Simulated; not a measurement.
# H2Ge2Sr2Ce2, r2SCAN: a self-consistent calculation at fixed positions

Program: an electronic-structure code (development build), plane waves with its own PAW datasets. The cell is a known structure type with other elements put in, at an estimated volume. It was generated, and needn't be a real material.

## Input

Lengths are in Å, energies in eV and positions fractional. Keys for the starting density, mixing and convergence are left out.

```yaml
crystal:
  lattice:
    - [2.24335253, 3.88560041, 5.30008078]
    - [-2.24335253, 3.88560041, 0.0]
    - [2.24335253, 3.88560041, -5.30008078]
  atoms:
    - { symbol: H, position: [0.2867, 0.6666, 0.38] }
    - { symbol: H, position: [0.7867, 0.6666, 0.88] }
    - { symbol: Ge, position: [0.38425, 0.3334, 0.94905] }
    - { symbol: Ge, position: [0.88425, 0.3334, 0.44905] }
    - { symbol: Sr, position: [0.0, 0.0, 0.0] }
    - { symbol: Sr, position: [0.5, 0.0, 0.5] }
    - { symbol: Ce, position: [0.1117, 0.6666, 0.555], spin: 1.0 }
    - { symbol: Ce, position: [0.6117, 0.6666, 0.055], spin: 1.0 }
kpoints:
  mp_grid: { grid: [3, 5, 3], shift: [0.5, 0.0, 0.5] }
magnetization:
  spin_polarized: true
scf:
  occupations: { method: fermi_dirac }
hamiltonian:
  pseudopotentials: { kind: paw }
  xc: r2scan
basis:
  ecutwfc: 500
```

## Result

- Free energy: -28929.2436 eV per cell, -3616.1555 eV per atom (its zero depends on the PAW datasets)
- Energy extrapolated to zero smearing: -28929.1867 eV per cell
- Valence electrons: 74
- k-points at the start of the run: 23
- Spin: collinear
- Total spin moment of the cell: about 2.0 μB

Electrons near each atom are the smooth valence density's integral over a sphere (radii in Å: H 0.66, Ge 1.40, Sr 1.40, Ce 1.40). The spheres may overlap, only waves up to 11 Å⁻¹ are summed, and the values aren't ionic charges. The spin moments are the program's own, from other spheres that don't overlap.

| Atom | Electrons | Spin moment, μB |
|---|---|---|
| H 1 | 0.75 | 0.00 |
| H 2 | 0.75 | 0.00 |
| Ge 3 | 13.26 | -0.01 |
| Ge 4 | 13.26 | -0.01 |
| Sr 5 | 7.98 | 0.01 |
| Sr 6 | 7.98 | 0.01 |
| Ce 7 | 9.67 | 0.69 |
| Ce 8 | 9.67 | 0.69 |

Long-wave Fourier components of the smooth valence density, as its integral over the cell times exp(-iG·r), in electrons:

| h k l | d, Å | Re | Im |
|---|---|---|---|
| 1 0 -1 | 5.300 | -22.7 | -2.85 |
| 0 1 0 | 3.886 | -6.66 | -6.53 |
| 1 0 1 | 3.886 | -6.64 | -6.53 |
| 1 1 1 | 3.886 | -6.64 | 6.53 |
| 0 0 2 | 3.134 | 33.3 | 7.44 |
| 2 0 0 | 3.134 | 12.1 | 10.8 |
| 1 1 -1 | 3.134 | 12.1 | 10.8 |
| 1 -1 -1 | 3.134 | 33.3 | -7.44 |
| 0 1 2 | 3.134 | 12.1 | -10.8 |
| 2 1 0 | 3.134 | 33.3 | -7.44 |
| 2 0 -2 | 2.650 | 26.5 | 9.73 |
| 1 -1 1 | 2.243 | 27.7 | 0.01 |
| 2 1 2 | 2.243 | 27.7 | 0.00 |
| 1 2 1 | 2.243 | 27.7 | -0.01 |

This state isn't known to be the ground state. An open f shell has many self-consistent states, and a run often ends in a higher one.
